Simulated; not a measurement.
# PbSb, PBEsol with spin-orbit coupling: a self-consistent calculation at fixed positions

Program: an electronic-structure code (development build), plane waves with its own PAW datasets. The cell is a known structure type with other elements put in, at an estimated volume. It was generated, and needn't be a real material.

## Input

Lengths are in Å, energies in eV and positions fractional. Keys for the starting density, mixing and convergence are left out.

```yaml
crystal:
  lattice:
    - [0.0, 3.194428, 3.194428]
    - [3.194428, 0.0, 3.194428]
    - [3.194428, 3.194428, 0.0]
  atoms:
    - { symbol: Pb, position: [0.5, 0.5, 0.5] }
    - { symbol: Sb, position: [0.0, 0.0, 0.0] }
kpoints:
  mp_grid: { grid: [5, 5, 5], shift: [0.0, 0.0, 0.0] }
magnetization:
  noncollinear: true
  spin_orbit: true
scf:
  occupations: { method: fermi_dirac }
hamiltonian:
  pseudopotentials: { kind: paw_fr }
  xc: pbesol
basis:
  ecutwfc: 420
```

## Result

- Free energy: -18202.9457 eV per cell, -9101.4729 eV per atom (its zero depends on the PAW datasets)
- Energy extrapolated to zero smearing: -18202.9144 eV per cell
- Valence electrons: 29
- k-points at the start of the run: 10
- Spin: spinor wavefunctions, with every site's spin moment under 0.01 μB

Electrons near each atom are the smooth valence density's integral over a sphere (radii in Å: Pb 1.40, Sb 1.40). The spheres may overlap, only waves up to 11 Å⁻¹ are summed, and the values aren't ionic charges.

| Atom | Electrons |
|---|---|
| Pb 1 | 11.99 |
| Sb 2 | 12.99 |

Long-wave Fourier components of the smooth valence density, as its integral over the cell times exp(-iG·r), in electrons:

| h k l | d, Å | Re | Im |
|---|---|---|---|
| 1 1 1 | 3.689 | 1.31 | 0.00 |
| 0 0 1 | 3.689 | 1.31 | 0.00 |
| 0 1 0 | 3.689 | 1.31 | 0.00 |
| 1 0 0 | 3.689 | 1.31 | 0.00 |
| 0 1 1 | 3.194 | 17.2 | 0.00 |
| 1 0 1 | 3.194 | 17.2 | 0.00 |
| 1 1 0 | 3.194 | 17.2 | 0.00 |
| 1 1 2 | 2.259 | 11.9 | 0.00 |
| 1 2 1 | 2.259 | 11.9 | 0.00 |
| 1 -1 0 | 2.259 | 11.9 | 0.00 |
| 2 1 1 | 2.259 | 11.9 | 0.00 |
| 0 1 -1 | 2.259 | 11.9 | 0.00 |
| 1 0 -1 | 2.259 | 11.9 | 0.00 |
| 0 2 1 | 1.926 | 1.60 | 0.00 |

This state isn't known to be the ground state.
